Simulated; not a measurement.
# LiC3H9, a composed functional: a self-consistent calculation at fixed positions

Program: an electronic-structure code (development build), plane waves with its own PAW datasets. The system is an isolated atom, molecule or cluster in a periodic box.

## Input

Lengths are in Å, energies in eV and positions fractional. Keys for the starting density, mixing and convergence are left out.

```yaml
crystal:
  lattice:
    - [13.092485, 0.0, 0.0]
    - [0.0, 13.092485, 0.0]
    - [0.0, 0.0, 13.092485]
  atoms:
    - { symbol: Li, position: [0.5, 0.5, 0.5] }
    - { symbol: C, position: [0.644917724, 0.5, 0.559534637] }
    - { symbol: H, position: [0.640466371, 0.5, 0.642669419] }
    - { symbol: H, position: [0.685262708, 0.431939008, 0.533627299] }
    - { symbol: H, position: [0.685262708, 0.568060992, 0.533627299] }
    - { symbol: C, position: [0.427541138, 0.62550243, 0.559534637] }
    - { symbol: H, position: [0.429766814, 0.621647446, 0.642669419] }
    - { symbol: H, position: [0.466311194, 0.694472707, 0.533627299] }
    - { symbol: H, position: [0.348426098, 0.626411715, 0.533627299] }
    - { symbol: C, position: [0.427541138, 0.37449757, 0.559534637] }
    - { symbol: H, position: [0.429766814, 0.378352554, 0.642669419] }
    - { symbol: H, position: [0.348426098, 0.373588285, 0.533627299] }
    - { symbol: H, position: [0.466311194, 0.305527293, 0.533627299] }
kpoints:
  mp_grid: { grid: [1, 1, 1], shift: [0.0, 0.0, 0.0] }
magnetization:
  spin_polarized: false
scf:
  occupations: { method: gaussian, width: 0.0663 }
  lower_state_search: "off"
hamiltonian:
  pseudopotentials: { kind: paw }
  xc: { exchange: r2scan, correlation: pbe }
basis:
  ecutwfc: 500
```

## Result

- Free energy: -1101.0376 eV per cell, -84.6952 eV per atom (its zero depends on the PAW datasets)
- Energy extrapolated to zero smearing: -1101.0002 eV per cell
- Valence electrons: 24
- k-points at the start of the run: 1
- Spin: not polarised

Electrons near each atom are the smooth valence density's integral over a sphere (radii in Å: Li 1.40, C 1.06, H 0.66). The spheres may overlap, only waves up to 11 Å⁻¹ are summed, and the values aren't ionic charges.

| Atom | Electrons |
|---|---|
| Li 1 | 3.11 |
| C 2 | 4.29 |
| H 3 | 0.87 |
| H 4 | 0.87 |
| H 5 | 0.87 |
| C 6 | 4.29 |
| H 7 | 0.87 |
| H 8 | 0.87 |
| H 9 | 0.87 |
| C 10 | 4.29 |
| H 11 | 0.87 |
| H 12 | 0.87 |
| H 13 | 0.87 |

Long-wave Fourier components of the smooth valence density, as its integral over the cell times exp(-iG·r), in electrons:

| h k l | d, Å | Re | Im |
|---|---|---|---|
| 0 0 1 | 13.092 | -21.4 | 7.92 |
| 0 1 0 | 13.092 | -18.5 | 0.00 |
| 1 0 0 | 13.092 | -18.5 | -0.65 |
| 0 1 1 | 9.258 | 16.4 | -6.04 |
| 0 1 -1 | 9.258 | 16.4 | 6.04 |
| 1 0 1 | 9.258 | 16.7 | -5.47 |
| 1 0 -1 | 9.258 | 16.2 | 6.62 |
| 1 1 0 | 9.258 | 13.9 | -1.18 |
| 1 -1 0 | 9.258 | 13.9 | -1.18 |
| 1 1 1 | 7.559 | -11.9 | 5.51 |
| 1 1 -1 | 7.559 | -12.8 | -3.42 |
| 1 -1 1 | 7.559 | -11.9 | 5.51 |
| 1 -1 -1 | 7.559 | -12.8 | -3.42 |
| 0 0 2 | 6.546 | 15.0 | -12.5 |

This state isn't known to be the ground state.
